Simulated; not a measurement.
# Au4Dy2, r2SCAN: a self-consistent calculation at fixed positions

Program: an electronic-structure code (development build), plane waves with its own PAW datasets. The cell is a known structure type with other elements put in, at an estimated volume. It was generated, and needn't be a real material.

## Input

Lengths are in Å, energies in eV and positions fractional. Keys for the starting density, mixing and convergence are left out.

```yaml
crystal:
  lattice:
    - [0.0, 3.97456349, 3.97456349]
    - [3.97456349, 0.0, 3.97456349]
    - [3.97456349, 3.97456349, 0.0]
  atoms:
    - { symbol: Au, position: [0.625, 0.625, 0.625], spin: 0.0 }
    - { symbol: Au, position: [0.125, 0.625, 0.625], spin: 0.0 }
    - { symbol: Au, position: [0.625, 0.625, 0.125], spin: 0.0 }
    - { symbol: Au, position: [0.625, 0.125, 0.625], spin: 0.0 }
    - { symbol: Dy, position: [0.0, 0.0, 0.0], spin: 5.0 }
    - { symbol: Dy, position: [0.25, 0.25, 0.25], spin: 5.0 }
kpoints:
  mp_grid: { grid: [4, 4, 4], shift: [0.0, 0.0, 0.0] }
magnetization:
  spin_polarized: true
scf:
  occupations: { method: fermi_dirac }
hamiltonian:
  pseudopotentials: { kind: paw }
  xc: r2scan
basis:
  ecutwfc: 500
```

## Result

- Free energy: -73894.1806 eV per cell, -12315.6968 eV per atom (its zero depends on the PAW datasets)
- Energy extrapolated to zero smearing: -73893.9982 eV per cell
- Valence electrons: 116
- k-points at the start of the run: 36 (the crystal's symmetry wasn't imposed)
- Spin: collinear
- Total spin moment of the cell: about 9.9 μB

Electrons near each atom are the smooth valence density's integral over a sphere (radii in Å: Au 1.40, Dy 1.40). The spheres may overlap, only waves up to 11 Å⁻¹ are summed, and the values aren't ionic charges. The spin moments are the program's own, from other spheres that don't overlap.

| Atom | Electrons | Spin moment, μB |
|---|---|---|
| Au 1 | 17.96 | 0.06 |
| Au 2 | 17.96 | 0.06 |
| Au 3 | 17.96 | 0.06 |
| Au 4 | 17.96 | 0.06 |
| Dy 5 | 17.76 | 4.63 |
| Dy 6 | 17.76 | 4.63 |

Long-wave Fourier components of the smooth valence density, as its integral over the cell times exp(-iG·r), in electrons:

| h k l | d, Å | Re | Im |
|---|---|---|---|
| 0 1 0 | 4.589 | -5.83 | 5.83 |
| 1 0 0 | 4.589 | -5.83 | 5.83 |
| 1 1 1 | 4.589 | -5.83 | -5.83 |
| 0 0 1 | 4.589 | -5.83 | 5.83 |
| 1 2 1 | 2.810 | 23.9 | 0.00 |
| 1 -1 0 | 2.810 | 23.9 | 0.00 |
| 2 1 1 | 2.810 | 23.9 | 0.00 |
| 0 1 -1 | 2.810 | 23.9 | 0.00 |
| 1 0 -1 | 2.810 | 23.9 | 0.00 |
| 1 1 2 | 2.810 | 23.9 | 0.00 |
| 1 2 0 | 2.397 | 23.6 | 23.6 |
| 2 1 0 | 2.397 | 23.6 | 23.6 |
| 0 2 1 | 2.397 | 23.6 | 23.6 |
| 1 1 -1 | 2.397 | 23.6 | -23.6 |

This state isn't known to be the ground state. An open f shell has many self-consistent states, and a run often ends in a higher one.
